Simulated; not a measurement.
# O4Ru2, PBE: a self-consistent calculation at fixed positions

Program: an electronic-structure code (development build), plane waves with its own PAW datasets. The cell is a known structure type with other elements put in, then strained and with its atoms displaced. It was generated, and needn't be a real material.

## Input

Lengths are in Å, energies in eV and positions fractional. Keys for the starting density, mixing and convergence are left out.

```yaml
crystal:
  lattice:
    - [4.522336, 0.019435, -0.040241]
    - [0.019435, 4.336043, -0.01339]
    - [-0.0277, -0.009217, 3.140249]
  atoms:
    - { symbol: O, position: [0.347822, 0.24562, 0.010125] }
    - { symbol: O, position: [0.201374, 0.798567, 0.463256] }
    - { symbol: O, position: [0.718667, 0.677656, 0.961236] }
    - { symbol: O, position: [0.801579, 0.22786, 0.503823] }
    - { symbol: Ru, position: [0.98344, 0.959392, 0.05578] }
    - { symbol: Ru, position: [0.47083, 0.556056, 0.486435] }
kpoints:
  mp_grid: { grid: [4, 4, 6], shift: [0.5, 0.0, 0.0] }
magnetization:
  spin_polarized: false
scf:
  occupations: { method: gaussian, width: 0.1704 }
  lower_state_search: "off"
hamiltonian:
  pseudopotentials: { kind: paw }
  xc: pbe
basis:
  ecutwfc: 420
```

## Result

- Free energy: -14019.2705 eV per cell, -2336.5451 eV per atom (its zero depends on the PAW datasets)
- Energy extrapolated to zero smearing: -14019.2413 eV per cell
- Valence electrons: 56
- k-points at the start of the run: 48
- Spin: not polarised

Electrons near each atom are the smooth valence density's integral over a sphere (radii in Å: O 0.95, Ru 1.40). The spheres may overlap, only waves up to 11 Å⁻¹ are summed, and the values aren't ionic charges.

| Atom | Electrons |
|---|---|
| O 1 | 5.59 |
| O 2 | 6.16 |
| O 3 | 5.88 |
| O 4 | 5.63 |
| Ru 5 | 16.29 |
| Ru 6 | 16.43 |

Long-wave Fourier components of the smooth valence density, as the integral over the cell of the density times exp(-iG·r), in electrons:

| h k l | d, Å | Re | Im |
|---|---|---|---|
| 1 0 0 | 4.522 | -0.68 | -0.08 |
| 0 1 0 | 4.336 | 0.51 | 6.34 |
| 1 1 0 | 3.143 | 20.5 | 0.79 |
| 0 0 1 | 3.140 | -0.56 | -4.38 |
| 1 -1 0 | 3.116 | 18.4 | -0.81 |
| 1 0 -1 | 2.601 | 12.2 | 5.18 |
| 1 0 1 | 2.558 | 8.25 | 0.31 |
| 0 1 -1 | 2.550 | 10.8 | 1.61 |
| 0 1 1 | 2.536 | 12.4 | -3.79 |
| 2 0 0 | 2.261 | 3.43 | 5.98 |
| 1 1 -1 | 2.240 | -14.3 | 7.96 |
| 1 -1 -1 | 2.221 | 12.6 | -5.41 |
| 1 1 1 | 2.203 | -11.3 | -0.08 |
| 1 -1 1 | 2.203 | 11.5 | -8.53 |

This state isn't known to be the ground state.
